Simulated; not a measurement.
# Pr3PtO, PBE0: a self-consistent calculation at fixed positions

Program: an electronic-structure code (development build), plane waves with its own PAW datasets. The cell is a known structure type with other elements put in, at an estimated volume. It was generated, and needn't be a real material.

## Input

Lengths are in Å, energies in eV and positions fractional. Keys for the starting density, mixing and convergence are left out.

```yaml
crystal:
  lattice:
    - [4.839713, 0.0, 0.0]
    - [0.0, 4.839713, 0.0]
    - [0.0, 0.0, 4.839713]
  atoms:
    - { symbol: Pr, position: [0.0, 0.5, 0.5], spin: 2.0 }
    - { symbol: Pr, position: [0.5, 0.0, 0.5], spin: 2.0 }
    - { symbol: Pr, position: [0.5, 0.5, 0.0], spin: 2.0 }
    - { symbol: Pt, position: [0.0, 0.0, 0.0] }
    - { symbol: O, position: [0.5, 0.5, 0.5] }
kpoints:
  mp_grid: { grid: [4, 4, 4], shift: [0, 0, 0] }
magnetization:
  spin_polarized: true
scf:
  occupations: { method: gaussian, width: 0.0195 }
hamiltonian:
  pseudopotentials: { kind: paw }
  xc: pbe0
basis:
  ecutwfc: 420
```

## Result

- Free energy: -33903.5899 eV per cell, -6780.7180 eV per atom (its zero depends on the PAW datasets)
- Energy extrapolated to zero smearing: -33903.5895 eV per cell
- Valence electrons: 63
- k-points at the start of the run: 10
- Spin: collinear
- Total spin moment of the cell: about 7.0 μB

Electrons near each atom are the smooth valence density's integral over a sphere (radii in Å: Pr 1.40, Pt 1.40, O 0.95). The spheres may overlap, only waves up to 11 Å⁻¹ are summed, and the values aren't ionic charges. The spin moments are the program's own, from other spheres that don't overlap.

| Atom | Electrons | Spin moment, μB |
|---|---|---|
| Pr 1 | 10.47 | 1.99 |
| Pr 2 | 10.47 | 1.98 |
| Pr 3 | 10.47 | 1.99 |
| Pt 4 | 16.83 | 0.05 |
| O 5 | 5.78 | -0.03 |

Long-wave Fourier components of the smooth valence density, as its integral over the cell times exp(-iG·r), in electrons:

| h k l | d, Å | Re | Im |
|---|---|---|---|
| 0 0 1 | 4.840 | 0.52 | 0.00 |
| 0 1 0 | 4.840 | 0.51 | 0.00 |
| 1 0 0 | 4.840 | 0.51 | 0.00 |
| 0 1 1 | 3.422 | 10.4 | 0.00 |
| 0 1 -1 | 3.422 | 10.4 | 0.00 |
| 1 0 1 | 3.422 | 10.4 | 0.00 |
| 1 0 -1 | 3.422 | 10.4 | 0.00 |
| 1 1 0 | 3.422 | 10.4 | 0.00 |
| 1 -1 0 | 3.422 | 10.4 | 0.00 |
| 1 1 1 | 2.794 | 20.8 | 0.00 |
| 1 1 -1 | 2.794 | 20.8 | 0.00 |
| 1 -1 1 | 2.794 | 20.8 | 0.00 |
| 1 -1 -1 | 2.794 | 20.8 | 0.00 |
| 0 0 2 | 2.420 | 23.8 | 0.00 |

This state isn't known to be the ground state. A hybrid can settle in a wrong state on a partly filled d or f shell, so these values are doubtful.
